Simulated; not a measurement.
# Rb4O12Mn4, PBE +U: a self-consistent calculation at fixed positions

Program: an electronic-structure code (development build), plane waves with its own PAW datasets. The cell is a known structure type with other elements put in, at an estimated volume. It was generated, and needn't be a real material.

## Input

Lengths are in Å, energies in eV and positions fractional. Keys for the starting density, mixing and convergence are left out.

```yaml
crystal:
  lattice:
    - [5.72869183, 9.92237419, 0.0]
    - [-2.86434591, 4.9611871, 0.0]
    - [0.0, -3.30745806, 4.75781698]
  atoms:
    - { symbol: Rb, position: [0.0, 0.0, 0.0] }
    - { symbol: Rb, position: [0.5, 0.0, 0.0] }
    - { symbol: Rb, position: [0.25, 0.5, 0.5] }
    - { symbol: Rb, position: [0.75, 0.5, 0.5] }
    - { symbol: O, position: [0.24535, 0.4354, 0.8743] }
    - { symbol: O, position: [0.74535, 0.4354, 0.8743] }
    - { symbol: O, position: [0.4741, 0.4907, 0.8743] }
    - { symbol: O, position: [0.9741, 0.4907, 0.8743] }
    - { symbol: O, position: [0.2177, 0.9482, 0.8743] }
    - { symbol: O, position: [0.7177, 0.9482, 0.8743] }
    - { symbol: O, position: [0.2241, 0.9354, 0.3743] }
    - { symbol: O, position: [0.7241, 0.9354, 0.3743] }
    - { symbol: O, position: [0.4677, 0.9907, 0.3743] }
    - { symbol: O, position: [0.9677, 0.9907, 0.3743] }
    - { symbol: O, position: [0.49535, 0.4482, 0.3743] }
    - { symbol: O, position: [0.99535, 0.4482, 0.3743] }
    - { symbol: Mn, position: [0.1111, 0.2222, 0.6666] }
    - { symbol: Mn, position: [0.6111, 0.2222, 0.6666] }
    - { symbol: Mn, position: [0.3611, 0.7222, 0.1666] }
    - { symbol: Mn, position: [0.8611, 0.7222, 0.1666] }
kpoints:
  mp_grid: { grid: [2, 4, 4], shift: [0.5, 0.0, 0.0] }
magnetization:
  spin_polarized: true
scf:
  occupations: { method: fermi_dirac }
hamiltonian:
  pseudopotentials: { kind: paw }
  xc: pbe
  hubbard:
    projectors: all-electron-ortho-atomic
    sites: [{ species: Mn, l: d, u: 6.41, j: 0.55 }]
basis:
  ecutwfc: 420
```

## Result

- Free energy: -35450.5155 eV per cell, -1772.5258 eV per atom (its zero depends on the PAW datasets)
- Energy extrapolated to zero smearing: -35450.2409 eV per cell
- Valence electrons: 168
- k-points at the start of the run: 10
- Spin: collinear
- Total spin moment of the cell: about 8.0 μB

Electrons near each atom are the smooth valence density's integral over a sphere (radii in Å: Rb 1.40, O 0.95, Mn 1.40). The spheres may overlap, only waves up to 11 Å⁻¹ are summed, and the values aren't ionic charges. The spin moments are the program's own, from other spheres that don't overlap.

| Atom | Electrons | Spin moment, μB |
|---|---|---|
| Rb 1 | 7.65 | -0.05 |
| Rb 2 | 7.65 | -0.05 |
| Rb 3 | 7.65 | -0.05 |
| Rb 4 | 7.65 | -0.05 |
| O 5 | 5.52 | -0.63 |
| O 6 | 5.52 | -0.63 |
| O 7 | 5.52 | -0.63 |
| O 8 | 5.52 | -0.63 |
| O 9 | 5.52 | -0.63 |
| O 10 | 5.52 | -0.63 |
| O 11 | 5.52 | -0.63 |
| O 12 | 5.52 | -0.63 |
| O 13 | 5.52 | -0.63 |
| O 14 | 5.52 | -0.63 |
| O 15 | 5.52 | -0.63 |
| O 16 | 5.52 | -0.63 |
| Mn 17 | 14.58 | 3.56 |
| Mn 18 | 14.58 | 3.56 |
| Mn 19 | 14.58 | 3.56 |
| Mn 20 | 14.58 | 3.56 |

Long-wave Fourier components of the smooth valence density, as its integral over the cell times exp(-iG·r), in electrons:

| h k l | d, Å | Re | Im |
|---|---|---|---|
| 2 0 -1 | 4.074 | -37.1 | 28.2 |
| 0 1 -1 | 4.074 | -37.1 | 28.2 |
| 2 1 0 | 4.074 | -37.1 | -28.2 |
| 2 0 1 | 2.897 | 36.4 | 12.1 |
| 2 1 -2 | 2.897 | 36.4 | -12.1 |
| 0 1 1 | 2.897 | 36.4 | 12.1 |
| 2 -1 0 | 2.864 | 37.6 | 0.00 |
| 4 1 -1 | 2.864 | 37.6 | 0.00 |
| 2 2 -1 | 2.864 | 37.6 | 0.00 |
| 2 -1 1 | 2.454 | 7.32 | -7.30 |
| 4 1 0 | 2.454 | -7.32 | 7.30 |
| 2 -1 -1 | 2.454 | -7.32 | -7.30 |
| 4 1 -2 | 2.454 | 7.32 | 7.30 |
| 2 2 0 | 2.454 | 7.32 | -7.30 |

This state isn't known to be the ground state.
